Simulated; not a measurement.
# Cr2V4O8, a composed functional: a self-consistent calculation at fixed positions

Program: an electronic-structure code (development build), plane waves with its own PAW datasets. The cell is a known structure type with other elements put in, at an estimated volume. It was generated, and needn't be a real material.

## Input

Lengths are in Å, energies in eV and positions fractional. Keys for the starting density, mixing and convergence are left out.

```yaml
crystal:
  lattice:
    - [0.0, 3.94458836, 3.94458836]
    - [3.94458836, 0.0, 3.94458836]
    - [3.94458836, 3.94458836, 0.0]
  atoms:
    - { symbol: Cr, position: [0.125, 0.125, 0.125] }
    - { symbol: Cr, position: [0.875, 0.875, 0.875] }
    - { symbol: V, position: [0.5, 0.5, 0.5] }
    - { symbol: V, position: [0.0, 0.5, 0.5] }
    - { symbol: V, position: [0.5, 0.5, 0.0] }
    - { symbol: V, position: [0.5, 0.0, 0.5] }
    - { symbol: O, position: [0.2646, 0.2646, 0.2646] }
    - { symbol: O, position: [0.2938, 0.7354, 0.7354] }
    - { symbol: O, position: [0.2646, 0.2646, 0.7062] }
    - { symbol: O, position: [0.7354, 0.2938, 0.7354] }
    - { symbol: O, position: [0.7062, 0.2646, 0.2646] }
    - { symbol: O, position: [0.7354, 0.7354, 0.7354] }
    - { symbol: O, position: [0.2646, 0.7062, 0.2646] }
    - { symbol: O, position: [0.7354, 0.7354, 0.2938] }
kpoints:
  mp_grid: { grid: [4, 4, 4], shift: [0.0, 0.0, 0.0] }
magnetization:
  spin_polarized: false
scf:
  occupations: { method: fermi_dirac, width: 0.0309 }
  lower_state_search: "off"
hamiltonian:
  pseudopotentials: { kind: paw }
  xc: { exchange: rpbe, correlation: lda }
basis:
  ecutwfc: 420
```

## Result

- Free energy: -23192.8078 eV per cell, -1656.6291 eV per atom (its zero depends on the PAW datasets)
- Energy extrapolated to zero smearing: -23192.7791 eV per cell
- Valence electrons: 128
- k-points at the start of the run: 8
- Spin: not polarised

Electrons near each atom are the smooth valence density's integral over a sphere (radii in Å: Cr 1.40, V 1.40, O 0.95). The spheres may overlap, only waves up to 11 Å⁻¹ are summed, and the values aren't ionic charges.

| Atom | Electrons |
|---|---|
| Cr 1 | 14.23 |
| Cr 2 | 14.23 |
| V 3 | 14.42 |
| V 4 | 14.42 |
| V 5 | 14.42 |
| V 6 | 14.42 |
| O 7 | 6.00 |
| O 8 | 6.00 |
| O 9 | 6.00 |
| O 10 | 6.00 |
| O 11 | 6.00 |
| O 12 | 6.00 |
| O 13 | 6.00 |
| O 14 | 6.00 |

Long-wave Fourier components of the smooth valence density, as its integral over the cell times exp(-iG·r), in electrons:

| h k l | d, Å | Re | Im |
|---|---|---|---|
| 0 0 1 | 4.555 | -10.4 | 0.00 |
| 0 1 0 | 4.555 | -10.4 | 0.00 |
| 1 0 0 | 4.555 | -10.4 | 0.00 |
| 1 1 1 | 4.555 | 10.4 | 0.00 |
| 0 1 -1 | 2.789 | 19.1 | 0.00 |
| 1 0 -1 | 2.789 | 19.1 | 0.00 |
| 1 1 2 | 2.789 | -19.1 | 0.00 |
| 1 2 1 | 2.789 | -19.1 | 0.00 |
| 1 -1 0 | 2.789 | 19.1 | 0.00 |
| 2 1 1 | 2.789 | -19.1 | 0.00 |
| 0 1 2 | 2.379 | -23.8 | 0.00 |
| 0 2 1 | 2.379 | -23.8 | 0.00 |
| 1 0 2 | 2.379 | -23.8 | 0.00 |
| 1 1 -1 | 2.379 | 23.8 | 0.00 |

This state isn't known to be the ground state.
